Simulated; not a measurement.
# F4Ge, BLYP: a self-consistent calculation at fixed positions

Program: an electronic-structure code (development build), plane waves with its own PAW datasets. The cell matches entry 1530188 of the Crystallography Open Database, at 1.048 times its volume per atom.

## Input

Lengths are in Å, energies in eV and positions fractional. Keys for the starting density, mixing and convergence are left out.

```yaml
crystal:
  lattice:
    - [-2.785905, 2.785905, 2.785905]
    - [2.785905, -2.785905, 2.785905]
    - [2.785905, 2.785905, -2.785905]
  atoms:
    - { symbol: F, position: [0.3496, 0.3496, 0.3496] }
    - { symbol: F, position: [0.6504, 0.0, 0.0] }
    - { symbol: F, position: [0.0, 0.0, 0.6504] }
    - { symbol: F, position: [0.0, 0.6504, 0.0] }
    - { symbol: Ge, position: [0.0, 0.0, 0.0] }
kpoints:
  mp_grid: { grid: [5, 5, 5], shift: [0.0, 0.0, 0.0] }
magnetization:
  spin_polarized: false
scf:
  occupations: { method: fermi_dirac }
  lower_state_search: "off"
hamiltonian:
  pseudopotentials: { kind: paw }
  xc: blyp
basis:
  ecutwfc: 420
```

## Result

- Free energy: -7548.9787 eV per cell, -1509.7957 eV per atom (its zero depends on the PAW datasets)
- Energy extrapolated to zero smearing: -7548.9787 eV per cell
- Valence electrons: 42
- k-points at the start of the run: 10
- Spin: not polarised

Electrons near each atom are the smooth valence density's integral over a sphere (radii in Å: F 0.96, Ge 1.40). The spheres may overlap, only waves up to 11 Å⁻¹ are summed, and the values aren't ionic charges.

| Atom | Electrons |
|---|---|
| F 1 | 6.75 |
| F 2 | 6.75 |
| F 3 | 6.75 |
| F 4 | 6.75 |
| Ge 5 | 15.70 |

Long-wave Fourier components of the smooth valence density, as its integral over the cell times exp(-iG·r), in electrons:

| h k l | d, Å | Re | Im |
|---|---|---|---|
| 0 0 1 | 3.940 | 15.6 | 0.00 |
| 0 1 0 | 3.940 | 15.6 | 0.00 |
| 0 1 -1 | 3.940 | 15.6 | 0.00 |
| 1 0 0 | 3.940 | 15.6 | 0.00 |
| 1 0 -1 | 3.940 | 15.6 | 0.00 |
| 1 -1 0 | 3.940 | 15.6 | 0.00 |
| 1 1 -1 | 2.786 | -3.11 | 0.00 |
| 1 -1 1 | 2.786 | -3.11 | 0.00 |
| 1 -1 -1 | 2.786 | -3.11 | 0.00 |
| 0 1 1 | 2.275 | 5.88 | 11.7 |
| 0 1 -2 | 2.275 | 5.88 | 11.7 |
| 0 2 -1 | 2.275 | 5.88 | -11.7 |
| 1 0 1 | 2.275 | 5.88 | 11.7 |
| 1 0 -2 | 2.275 | 5.88 | 11.7 |

This state isn't known to be the ground state.
